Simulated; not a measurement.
# F6Rb2Co, r2SCAN: a self-consistent calculation at fixed positions

Program: an electronic-structure code (development build), plane waves with its own PAW datasets. The cell is strained, with displaced atoms. It was generated, and needn't be a real material.

## Input

Lengths are in Å, energies in eV and positions fractional. Keys for the starting density, mixing and convergence are left out.

```yaml
crystal:
  lattice:
    - [0.118759, 4.397339, 4.160409]
    - [4.166766, 0.088796, 4.190372]
    - [4.104166, 4.364702, 0.151396]
  atoms:
    - { symbol: F, position: [0.792263, 0.225374, 0.218245] }
    - { symbol: F, position: [0.254646, 0.76482, 0.170219] }
    - { symbol: F, position: [0.170908, 0.786155, 0.808337] }
    - { symbol: F, position: [0.80417, 0.197181, 0.845293] }
    - { symbol: F, position: [0.186317, 0.209487, 0.832923] }
    - { symbol: F, position: [0.813896, 0.797904, 0.182634] }
    - { symbol: Rb, position: [0.271345, 0.257101, 0.229649] }
    - { symbol: Rb, position: [0.719276, 0.777237, 0.723401] }
    - { symbol: Co, position: [0.018555, 0.939901, 0.056441] }
kpoints:
  mp_grid: { grid: [4, 4, 4], shift: [0.5, 0.5, 0.0] }
magnetization:
  spin_polarized: false
scf:
  occupations: { method: gaussian, width: 0.1069 }
  lower_state_search: "off"
hamiltonian:
  pseudopotentials: { kind: paw }
  xc: r2scan
basis:
  ecutwfc: 500
```

## Result

- Free energy: -16546.7297 eV per cell, -1838.5255 eV per atom (its zero depends on the PAW datasets)
- Energy extrapolated to zero smearing: -16546.6994 eV per cell
- Valence electrons: 77
- k-points at the start of the run: 32
- Spin: not polarised

Electrons near each atom are the smooth valence density's integral over a sphere (radii in Å: F 0.96, Rb 1.40, Co 1.39). The spheres may overlap, only waves up to 11 Å⁻¹ are summed, and the values aren't ionic charges.

| Atom | Electrons |
|---|---|
| F 1 | 6.72 |
| F 2 | 6.92 |
| F 3 | 6.80 |
| F 4 | 6.74 |
| F 5 | 6.73 |
| F 6 | 7.05 |
| Rb 7 | 7.48 |
| Rb 8 | 7.47 |
| Co 9 | 21.42 |

Long-wave Fourier components of the smooth valence density, as its integral over the cell times exp(-iG·r), in electrons:

| h k l | d, Å | Re | Im |
|---|---|---|---|
| 1 1 1 | 4.950 | 26.0 | -2.23 |
| 0 1 0 | 4.816 | 23.0 | 5.13 |
| 1 0 0 | 4.759 | 24.1 | -1.53 |
| 0 0 1 | 4.712 | 29.4 | -5.79 |
| 1 0 1 | 4.335 | 16.9 | -6.45 |
| 1 1 0 | 4.095 | 17.0 | 4.83 |
| 0 1 1 | 4.073 | 15.2 | 1.12 |
| 2 1 1 | 3.020 | 13.2 | 2.65 |
| 1 1 2 | 2.987 | 13.9 | -2.99 |
| 1 2 1 | 2.954 | 10.3 | 4.49 |
| 1 -1 0 | 2.950 | 10.6 | -2.78 |
| 0 1 -1 | 2.936 | 12.0 | 5.05 |
| 1 0 -1 | 2.826 | 13.8 | -1.44 |
| 2 1 2 | 2.627 | 0.05 | -3.65 |

This state isn't known to be the ground state.
